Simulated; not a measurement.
# OSCH4, r2SCAN: a self-consistent calculation at fixed positions

Program: an electronic-structure code (development build), plane waves with its own PAW datasets. The system is an isolated atom, molecule or cluster in a periodic box.

## Input

Lengths are in Å, energies in eV and positions fractional. Keys for the starting density, mixing and convergence are left out.

```yaml
crystal:
  lattice:
    - [10.563043, 0.0, 0.0]
    - [0.0, 9.992558, 0.0]
    - [0.0, 0.0, 10.643322]
  atoms:
    - { symbol: O, position: [0.453855821, 0.582755939, 0.478549528] }
    - { symbol: S, position: [0.53737788, 0.599833119, 0.62430051] }
    - { symbol: C, position: [0.435727721, 0.449950739, 0.461366314] }
    - { symbol: H, position: [0.621445178, 0.509420352, 0.596620447] }
    - { symbol: H, position: [0.521044547, 0.400166881, 0.449996871] }
    - { symbol: H, position: [0.383045526, 0.437654305, 0.37569949] }
    - { symbol: H, position: [0.378554822, 0.405393719, 0.534615514] }
kpoints:
  mp_grid: { grid: [1, 1, 1], shift: [0.0, 0.0, 0.0] }
magnetization:
  spin_polarized: false
scf:
  occupations: { method: fermi_dirac }
  lower_state_search: "off"
hamiltonian:
  pseudopotentials: { kind: paw }
  xc: r2scan
basis:
  ecutwfc: 500
```

## Result

- Free energy: -1788.0967 eV per cell, -255.4424 eV per atom (its zero depends on the PAW datasets)
- Energy extrapolated to zero smearing: -1788.0967 eV per cell
- Valence electrons: 20
- k-points at the start of the run: 1
- Spin: not polarised

Electrons near each atom are the smooth valence density's integral over a sphere (radii in Å: O 0.95, S 1.32, C 1.06, H 0.66). The spheres may overlap, only waves up to 11 Å⁻¹ are summed, and the values aren't ionic charges.

| Atom | Electrons |
|---|---|
| O 1 | 5.88 |
| S 2 | 5.62 |
| C 3 | 5.06 |
| H 4 | 0.82 |
| H 5 | 0.97 |
| H 6 | 0.91 |
| H 7 | 0.90 |

Long-wave Fourier components of the smooth valence density, as its integral over the cell times exp(-iG·r), in electrons:

| h k l | d, Å | Re | Im |
|---|---|---|---|
| 0 0 1 | 10.643 | -16.8 | 2.01 |
| 1 0 0 | 10.563 | -17.7 | -2.44 |
| 0 1 0 | 9.993 | -16.5 | 3.73 |
| 1 0 1 | 7.497 | 12.9 | 0.80 |
| 1 0 -1 | 7.497 | 16.9 | 4.39 |
| 0 1 1 | 7.285 | 11.7 | -4.09 |
| 0 1 -1 | 7.285 | 16.3 | -1.48 |
| 1 1 0 | 7.259 | 13.6 | -1.35 |
| 1 -1 0 | 7.259 | 15.5 | 5.83 |
| 1 1 1 | 5.997 | -8.04 | 1.11 |
| 1 1 -1 | 5.997 | -15.5 | -0.33 |
| 1 -1 1 | 5.997 | -13.3 | -3.40 |
| 1 -1 -1 | 5.997 | -12.5 | -6.63 |
| 0 0 2 | 5.322 | 10.0 | -1.28 |

This state isn't known to be the ground state.
